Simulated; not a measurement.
# S4Se4, PBEsol: a self-consistent calculation at fixed positions

Program: an electronic-structure code (development build), plane waves with its own PAW datasets. The cell is a known structure type with other elements put in, at an estimated volume. It was generated, and needn't be a real material.

## Input

Lengths are in Å, energies in eV and positions fractional. Keys for the starting density, mixing and convergence are left out.

```yaml
crystal:
  lattice:
    - [-13.224613, 0.0, 0.0]
    - [0.0, -3.169621, 2.495183]
    - [0.0, 3.169621, 2.495183]
  atoms:
    - { symbol: S, position: [0.83361, 0.9389, 0.0611] }
    - { symbol: S, position: [0.16639, 0.0611, 0.9389] }
    - { symbol: S, position: [0.66639, 0.4389, 0.5611] }
    - { symbol: S, position: [0.33361, 0.5611, 0.4389] }
    - { symbol: Se, position: [0.94816, 0.1849, 0.4403] }
    - { symbol: Se, position: [0.05184, 0.4403, 0.1849] }
    - { symbol: Se, position: [0.55184, 0.6849, 0.9403] }
    - { symbol: Se, position: [0.44816, 0.9403, 0.6849] }
kpoints:
  mp_grid: { grid: [2, 5, 5], shift: [0.5, 0.0, 0.0] }
magnetization:
  spin_polarized: false
scf:
  occupations: { method: fermi_dirac, width: 0.0316 }
  lower_state_search: "off"
hamiltonian:
  pseudopotentials: { kind: paw }
  xc: pbesol
basis:
  ecutwfc: 420
```

## Result

- Free energy: -25231.7258 eV per cell, -3153.9657 eV per atom (its zero depends on the PAW datasets)
- Energy extrapolated to zero smearing: -25231.7122 eV per cell
- Valence electrons: 88
- k-points at the start of the run: 9
- Spin: not polarised

Electrons near each atom are the smooth valence density's integral over a sphere (radii in Å: S 1.32, Se 1.40). The spheres may overlap, only waves up to 11 Å⁻¹ are summed, and the values aren't ionic charges.

| Atom | Electrons |
|---|---|
| S 1 | 5.06 |
| S 2 | 5.06 |
| S 3 | 5.06 |
| S 4 | 5.06 |
| Se 5 | 15.22 |
| Se 6 | 15.22 |
| Se 7 | 15.22 |
| Se 8 | 15.22 |

Long-wave Fourier components of the smooth valence density, as its integral over the cell times exp(-iG·r), in electrons:

| h k l | d, Å | Re | Im |
|---|---|---|---|
| 2 0 0 | 6.612 | 36.0 | 0.00 |
| 1 0 1 | 3.759 | -5.81 | -29.6 |
| 1 0 -1 | 3.759 | -5.81 | 29.6 |
| 1 1 0 | 3.759 | -5.81 | -29.6 |
| 1 -1 0 | 3.759 | -5.81 | 29.6 |
| 2 0 1 | 3.373 | -3.80 | -18.5 |
| 2 0 -1 | 3.373 | 3.80 | -18.5 |
| 2 1 0 | 3.373 | 3.80 | 18.5 |
| 2 -1 0 | 3.373 | -3.80 | 18.5 |
| 4 0 0 | 3.306 | 6.03 | 0.00 |
| 0 1 -1 | 3.170 | 6.23 | 0.00 |
| 1 1 -1 | 3.082 | -20.2 | 0.00 |
| 1 -1 1 | 3.082 | 20.2 | 0.00 |
| 3 0 1 | 2.930 | -15.3 | -15.2 |

This state isn't known to be the ground state.
